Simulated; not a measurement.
# SeH2, r2SCAN: a self-consistent calculation at fixed positions

Program: an electronic-structure code (development build), plane waves with its own PAW datasets. The system is an isolated atom, molecule or cluster in a periodic box.

## Input

Lengths are in Å, energies in eV and positions fractional. Keys for the starting density, mixing and convergence are left out.

```yaml
crystal:
  lattice:
    - [9.665375, 0.0, 0.0]
    - [0.0, 9.579146, 0.0]
    - [0.0, 0.0, 10.332431]
  atoms:
    - { symbol: Se, position: [0.559433358, 0.444896287, 0.445607093] }
    - { symbol: H, position: [0.529522836, 0.444532486, 0.587876106] }
    - { symbol: H, position: [0.440566642, 0.555467514, 0.412123894] }
kpoints:
  mp_grid: { grid: [1, 1, 1], shift: [0.0, 0.0, 0.0] }
magnetization:
  spin_polarized: false
scf:
  occupations: { method: fermi_dirac }
  lower_state_search: "off"
hamiltonian:
  pseudopotentials: { kind: paw }
  xc: r2scan
basis:
  ecutwfc: 500
```

## Result

- Free energy: -5509.6646 eV per cell, -1836.5549 eV per atom (its zero depends on the PAW datasets)
- Energy extrapolated to zero smearing: -5509.6646 eV per cell
- Valence electrons: 18
- k-points at the start of the run: 1
- Spin: not polarised

Electrons near each atom are the smooth valence density's integral over a sphere (radii in Å: Se 1.40, H 0.66). The spheres may overlap, only waves up to 11 Å⁻¹ are summed, and the values aren't ionic charges.

| Atom | Electrons |
|---|---|
| Se 1 | 15.14 |
| H 2 | 0.67 |
| H 3 | 0.61 |

Long-wave Fourier components of the smooth valence density, as its integral over the cell times exp(-iG·r), in electrons:

| h k l | d, Å | Re | Im |
|---|---|---|---|
| 0 0 1 | 10.332 | -16.2 | -5.20 |
| 1 0 0 | 9.665 | -16.0 | 5.45 |
| 0 1 0 | 9.579 | -16.1 | -5.21 |
| 1 0 1 | 7.059 | 16.0 | -0.35 |
| 1 0 -1 | 7.059 | 12.9 | -9.58 |
| 0 1 1 | 7.025 | 13.1 | 9.38 |
| 0 1 -1 | 7.025 | 15.9 | 0.06 |
| 1 1 0 | 6.804 | 16.3 | -0.24 |
| 1 -1 0 | 6.804 | 12.5 | -9.61 |
| 1 1 1 | 5.682 | -14.8 | -4.49 |
| 1 1 -1 | 5.682 | -14.5 | 4.97 |
| 1 -1 1 | 5.682 | -14.0 | 5.21 |
| 1 -1 -1 | 5.682 | -8.61 | 12.3 |
| 0 0 2 | 5.166 | 11.6 | 8.80 |

This state isn't known to be the ground state.
